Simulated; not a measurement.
# Tl2S4Cr2, r2SCAN: a self-consistent calculation at fixed positions

Program: an electronic-structure code (development build), plane waves with its own PAW datasets. The cell is a slab in vacuum. It was generated, and needn't be a real material.

## Input

Lengths are in Å, energies in eV and positions fractional. Keys for the starting density, mixing and convergence are left out.

```yaml
crystal:
  lattice:
    - [3.567528, 0.0, 0.0]
    - [0.003097, 8.447701, 0.0]
    - [0.0, 0.0, 21.63076519]
  atoms:
    - { symbol: Tl, position: [0.078081, 0.637151, 0.48040953] }
    - { symbol: Tl, position: [0.564257, 0.827036, 0.60704118] }
    - { symbol: S, position: [0.583065, 0.959492, 0.46583174] }
    - { symbol: S, position: [0.070769, 0.135728, 0.59212043] }
    - { symbol: Cr, position: [0.072233, 0.026388, 0.39295882] }
    - { symbol: Cr, position: [0.594042, 0.208108, 0.51956065] }
    - { symbol: S, position: [0.06452, 0.283597, 0.45176837] }
    - { symbol: S, position: [0.574677, 0.446938, 0.57467055] }
kpoints:
  mp_grid: { grid: [5, 2, 1], shift: [0.0, 0.0, 0.0] }
magnetization:
  spin_polarized: false
scf:
  occupations: { method: gaussian, width: 0.0692 }
  lower_state_search: "off"
hamiltonian:
  pseudopotentials: { kind: paw }
  xc: r2scan
efield:
  axis: 3
  dipole_correction: true
basis:
  ecutwfc: 500
```

## Result

- Free energy: -33302.9877 eV per cell, -4162.8735 eV per atom (its zero depends on the PAW datasets)
- Energy extrapolated to zero smearing: -33302.9675 eV per cell
- Valence electrons: 78
- k-points at the start of the run: 6
- Spin: not polarised

Electrons near each atom are the smooth valence density's integral over a sphere (radii in Å: Tl 1.40, S 1.32, Cr 1.40). The spheres may overlap, only waves up to 11 Å⁻¹ are summed, and the values aren't ionic charges.

| Atom | Electrons |
|---|---|
| Tl 1 | 11.17 |
| Tl 2 | 11.14 |
| S 3 | 5.33 |
| S 4 | 5.19 |
| Cr 5 | 12.91 |
| Cr 6 | 13.40 |
| S 7 | 5.32 |
| S 8 | 5.12 |

Long-wave Fourier components of the smooth valence density, as its integral over the cell times exp(-iG·r), in electrons:

| h k l | d, Å | Re | Im |
|---|---|---|---|
| 0 0 1 | 21.631 | -69.0 | 2.40 |
| 0 0 2 | 10.815 | 46.1 | -3.33 |
| 0 1 0 | 8.448 | 16.6 | -5.44 |
| 0 1 1 | 7.869 | -15.7 | 1.64 |
| 0 1 -1 | 7.869 | -9.20 | 10.5 |
| 0 0 3 | 7.210 | -19.6 | 2.26 |
| 0 1 2 | 6.657 | 6.24 | -0.52 |
| 0 1 -2 | 6.657 | -1.67 | -14.1 |
| 0 1 3 | 5.484 | 7.72 | 1.93 |
| 0 1 -3 | 5.484 | 9.68 | 14.3 |
| 0 0 4 | 5.408 | -0.30 | 0.12 |
| 0 1 4 | 4.554 | -19.9 | -4.56 |
| 0 1 -4 | 4.554 | -10.6 | -10.1 |
| 0 0 5 | 4.326 | 8.01 | -2.43 |

This state isn't known to be the ground state.
